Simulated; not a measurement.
# CdN3O6Rb, PBE: a self-consistent calculation at fixed positions

Program: an electronic-structure code (development build), plane waves with its own PAW datasets. The cell is disordered. It was generated, and needn't be a real material.

## Input

Lengths are in Å, energies in eV and positions fractional. Keys for the starting density, mixing and convergence are left out.

```yaml
crystal:
  lattice:
    - [5.613574, -0.037995, 0.46719]
    - [0.096927, 5.508816, 0.180326]
    - [-0.1866, -0.532931, 5.711395]
  atoms:
    - { symbol: Cd, position: [0.278759, 0.149304, 0.447743] }
    - { symbol: "N", position: [0.959588, 0.745519, 0.380655] }
    - { symbol: "N", position: [0.604327, 0.214555, 0.125679] }
    - { symbol: "N", position: [0.201684, 0.852429, 0.091104] }
    - { symbol: O, position: [0.587018, 0.495556, 0.37831] }
    - { symbol: O, position: [0.835164, 0.096555, 0.360355] }
    - { symbol: O, position: [0.96405, 0.197279, 0.043672] }
    - { symbol: O, position: [0.143989, 0.489383, 0.164689] }
    - { symbol: O, position: [0.890691, 0.182342, 0.699092] }
    - { symbol: O, position: [0.225005, 0.526247, 0.727991] }
    - { symbol: Rb, position: [0.714272, 0.697598, 0.886139] }
kpoints:
  mp_grid: { grid: [3, 3, 3], shift: [0.0, 0.5, 0.0] }
magnetization:
  spin_polarized: false
scf:
  occupations: { method: fermi_dirac }
  lower_state_search: "off"
hamiltonian:
  pseudopotentials: { kind: paw }
  xc: pbe
basis:
  ecutwfc: 420
```

## Result

- Free energy: -16043.8526 eV per cell, -1458.5321 eV per atom (its zero depends on the PAW datasets)
- Energy extrapolated to zero smearing: -16043.6754 eV per cell
- Valence electrons: 80
- k-points at the start of the run: 14
- Spin: not polarised

Electrons near each atom are the smooth valence density's integral over a sphere (radii in Å: Cd 1.40, N 1.02, O 0.95, Rb 1.40). The spheres may overlap, only waves up to 11 Å⁻¹ are summed, and the values aren't ionic charges.

| Atom | Electrons |
|---|---|
| Cd 1 | 18.34 |
| N 2 | 4.06 |
| N 3 | 4.10 |
| N 4 | 4.11 |
| O 5 | 5.19 |
| O 6 | 5.21 |
| O 7 | 5.15 |
| O 8 | 5.18 |
| O 9 | 5.21 |
| O 10 | 5.20 |
| Rb 11 | 7.45 |

Long-wave Fourier components of the smooth valence density, as its integral over the cell times exp(-iG·r), in electrons:

| h k l | d, Å | Re | Im |
|---|---|---|---|
| 0 0 1 | 5.721 | -9.63 | -13.0 |
| 1 0 0 | 5.625 | 9.33 | -8.32 |
| 0 1 0 | 5.502 | 3.43 | -16.7 |
| 1 0 1 | 4.119 | -0.25 | 11.5 |
| 0 1 -1 | 4.093 | -1.16 | 16.7 |
| 1 1 0 | 3.966 | -1.82 | -1.95 |
| 1 0 -1 | 3.911 | 8.34 | 9.68 |
| 1 -1 0 | 3.901 | 10.5 | -0.31 |
| 0 1 1 | 3.849 | -13.2 | 6.75 |
| 1 -1 1 | 3.349 | -23.4 | 10.6 |
| 1 1 -1 | 3.272 | 4.99 | 1.79 |
| 1 1 1 | 3.248 | 9.63 | 0.85 |
| 1 -1 -1 | 3.110 | -2.01 | 11.4 |
| 0 0 2 | 2.861 | 5.76 | 7.91 |

This state isn't known to be the ground state.
